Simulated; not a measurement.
# Se4Nb2Na2, PBE0: a self-consistent calculation at fixed positions

Program: an electronic-structure code (development build), plane waves with its own PAW datasets. The cell is strained, with displaced atoms. It was generated, and needn't be a real material.

## Input

Lengths are in Å, energies in eV and positions fractional. Keys for the starting density, mixing and convergence are left out.

```yaml
crystal:
  lattice:
    - [1.717888, 3.029409, 0.116802]
    - [-1.795304, 3.074105, 0.011147]
    - [0.46706, 0.326556, 15.486228]
  atoms:
    - { symbol: Se, position: [0.347593, 0.319036, 0.133066] }
    - { symbol: Se, position: [0.635445, 0.680577, 0.638626] }
    - { symbol: Se, position: [0.293192, 0.414859, 0.36844] }
    - { symbol: Se, position: [0.690684, 0.672171, 0.852309] }
    - { symbol: Nb, position: [0.09049, 0.926726, 0.261412] }
    - { symbol: Nb, position: [0.991055, 0.991018, 0.753393] }
    - { symbol: Na, position: [0.006121, 0.988816, 0.998155] }
    - { symbol: Na, position: [0.947316, 0.034602, 0.503711] }
kpoints:
  mp_grid: { grid: [4, 4, 1], shift: [0, 0, 0] }
magnetization:
  spin_polarized: false
scf:
  occupations: { method: fermi_dirac }
hamiltonian:
  pseudopotentials: { kind: paw }
  xc: pbe0
basis:
  ecutwfc: 420
```

## Result

The hybrid ran on the mesh above. Its free energy and density were then corrected to a 6×6×2 mesh, by adding the change that a PBE run showed between the two meshes.

- Free energy: -33970.0680 eV per cell, -4246.2585 eV per atom (its zero depends on the PAW datasets)
- Valence electrons: 108
- k-points at the start of the run: 10
- Spin: not polarised

Electrons near each atom are the smooth valence density's integral over a sphere (radii in Å: Se 1.40, Nb 1.40, Na 1.40). The spheres may overlap, only waves up to 11 Å⁻¹ are summed, and the values aren't ionic charges.

| Atom | Electrons |
|---|---|
| Se 1 | 15.06 |
| Se 2 | 15.18 |
| Se 3 | 15.32 |
| Se 4 | 15.35 |
| Nb 5 | 11.18 |
| Nb 6 | 11.35 |
| Na 7 | 8.29 |
| Na 8 | 8.32 |

Long-wave Fourier components of the smooth valence density, as its integral over the cell times exp(-iG·r), in electrons:

| h k l | d, Å | Re | Im |
|---|---|---|---|
| 0 0 1 | 15.454 | -1.44 | 1.72 |
| 0 0 2 | 7.727 | -15.8 | 1.53 |
| 0 0 3 | 5.152 | 0.25 | -4.33 |
| 0 0 4 | 3.864 | -16.1 | -5.59 |
| 0 0 5 | 3.091 | 1.83 | -1.02 |
| 0 1 0 | 3.077 | 2.21 | 6.62 |
| 1 1 0 | 3.049 | 6.93 | 2.73 |
| 0 1 -1 | 3.036 | 27.3 | -5.53 |
| 1 1 1 | 3.016 | 24.1 | -2.49 |
| 1 0 0 | 3.005 | 4.98 | -2.32 |
| 0 1 1 | 2.999 | -21.0 | 1.96 |
| 1 0 1 | 2.991 | -32.5 | -0.75 |
| 1 1 -1 | 2.967 | -30.7 | 2.77 |
| 1 0 -1 | 2.910 | 32.1 | 0.39 |

This state isn't known to be the ground state.
